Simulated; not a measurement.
# Si2Cr2Ho, PBE: a self-consistent calculation at fixed positions

Program: an electronic-structure code (development build), plane waves with its own PAW datasets. The cell is a crystal's, with a point defect. It was generated, and needn't be a real material.

## Input

Lengths are in Å, energies in eV and positions fractional. Keys for the starting density, mixing and convergence are left out.

```yaml
crystal:
  lattice:
    - [-0.017732, 3.916381, 0.012693]
    - [3.874296, -0.017732, 0.02426]
    - [1.895237, 1.932035, -5.216484]
  atoms:
    - { symbol: Si, position: [0.413104, 0.39285, 0.222337] }
    - { symbol: Cr, position: [0.624202, 0.601869, 0.784474] }
    - { symbol: Ho, position: [0.994365, 0.964694, 0.020236] }
    - { symbol: Si, position: [0.712889, 0.251828, 0.506023] }
    - { symbol: Cr, position: [0.267791, 0.752138, 0.481317] }
kpoints:
  mp_grid: { grid: [5, 5, 4], shift: [0.0, 0.0, 0.0] }
magnetization:
  spin_polarized: false
scf:
  occupations: { method: fermi_dirac }
  lower_state_search: "off"
hamiltonian:
  pseudopotentials: { kind: paw }
  xc: pbe
basis:
  ecutwfc: 420
```

## Result

- Free energy: -19344.2751 eV per cell, -3868.8550 eV per atom (its zero depends on the PAW datasets)
- Energy extrapolated to zero smearing: -19343.9309 eV per cell
- Valence electrons: 57
- k-points at the start of the run: 51
- Spin: not polarised

Electrons near each atom are the smooth valence density's integral over a sphere (radii in Å: Si 1.40, Cr 1.40, Ho 1.40). The spheres may overlap, only waves up to 11 Å⁻¹ are summed, and the values aren't ionic charges.

| Atom | Electrons |
|---|---|
| Si 1 | 3.99 |
| Cr 2 | 13.70 |
| Ho 3 | 19.07 |
| Si 4 | 3.66 |
| Cr 5 | 13.64 |

Long-wave Fourier components of the smooth valence density, as its integral over the cell times exp(-iG·r), in electrons:

| h k l | d, Å | Re | Im |
|---|---|---|---|
| 0 0 1 | 5.235 | 6.02 | 5.64 |
| 1 0 0 | 3.676 | 4.67 | -1.77 |
| 1 0 1 | 3.660 | 5.51 | 3.10 |
| 0 1 0 | 3.648 | 5.17 | 17.5 |
| 0 1 1 | 3.618 | 7.10 | -13.2 |
| 1 -1 0 | 2.767 | 12.6 | -3.07 |
| 1 1 1 | 2.742 | 12.6 | 0.81 |
| 0 0 2 | 2.617 | 12.4 | 2.07 |
| 1 0 -1 | 2.614 | 19.0 | 16.0 |
| 0 1 -1 | 2.609 | 14.2 | 3.58 |
| 1 0 2 | 2.597 | 16.2 | -17.7 |
| 0 1 2 | 2.577 | 14.5 | 0.34 |
| 1 -1 1 | 2.450 | 22.3 | 3.66 |
| 1 1 0 | 2.442 | 20.9 | -5.37 |

This state isn't known to be the ground state.
